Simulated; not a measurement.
# PPbLi2, ωPBEh: a self-consistent calculation at fixed positions

Program: an electronic-structure code (development build), plane waves with its own PAW datasets. The cell is a known structure type with other elements put in, then strained and with its atoms displaced. It was generated, and needn't be a real material.

## Input

Lengths are in Å, energies in eV and positions fractional. Keys for the starting density, mixing and convergence are left out.

```yaml
crystal:
  lattice:
    - [-0.083972, 3.458734, 3.658296]
    - [3.413192, 0.030591, 3.543733]
    - [3.349281, 3.28026, 0.094502]
  atoms:
    - { symbol: P, position: [0.986007, 0.050459, 0.967034] }
    - { symbol: Pb, position: [0.487804, 0.512496, 0.522755] }
    - { symbol: Li, position: [0.24502, 0.265475, 0.256909] }
    - { symbol: Li, position: [0.723521, 0.770593, 0.770447] }
kpoints:
  mp_grid: { grid: [3, 3, 3], shift: [0, 0, 0] }
magnetization:
  spin_polarized: false
scf:
  occupations: { method: methfessel_paxton, width: 0.0689 }
hamiltonian:
  pseudopotentials: { kind: paw }
  xc: wpbeh
basis:
  ecutwfc: 420
```

## Result

The hybrid ran on the mesh above. Its free energy and density were then corrected to a 5×5×5 mesh, by adding the change that a PBE run showed between the two meshes.

- Free energy: -13064.9066 eV per cell, -3266.2267 eV per atom (its zero depends on the PAW datasets)
- Valence electrons: 25
- k-points at the start of the run: 14
- Spin: not polarised

Electrons near each atom are the smooth valence density's integral over a sphere (radii in Å: P 1.39, Pb 1.40, Li 1.40). The spheres may overlap, only waves up to 11 Å⁻¹ are summed, and the values aren't ionic charges.

| Atom | Electrons |
|---|---|
| P 1 | 4.11 |
| Pb 2 | 11.97 |
| Li 3 | 2.60 |
| Li 4 | 2.59 |

Long-wave Fourier components of the smooth valence density, as its integral over the cell times exp(-iG·r), in electrons:

| h k l | d, Å | Re | Im |
|---|---|---|---|
| 1 0 0 | 4.119 | -7.03 | -0.52 |
| 1 1 1 | 3.983 | -6.52 | 1.30 |
| 0 1 0 | 3.943 | -6.65 | -0.15 |
| 0 0 1 | 3.840 | -6.29 | 1.86 |
| 1 1 0 | 3.549 | 7.05 | -0.53 |
| 0 1 1 | 3.421 | 6.70 | -1.33 |
| 1 0 1 | 3.347 | 6.52 | 0.07 |
| 2 1 1 | 2.512 | 10.4 | -0.35 |
| 1 0 -1 | 2.467 | 9.87 | 1.78 |
| 1 2 1 | 2.458 | 9.77 | -2.29 |
| 1 -1 0 | 2.446 | 9.81 | 1.95 |
| 0 1 -1 | 2.365 | 9.37 | -0.10 |
| 1 1 2 | 2.342 | 9.09 | -2.02 |
| 2 1 0 | 2.170 | -4.03 | -0.40 |

This state isn't known to be the ground state.
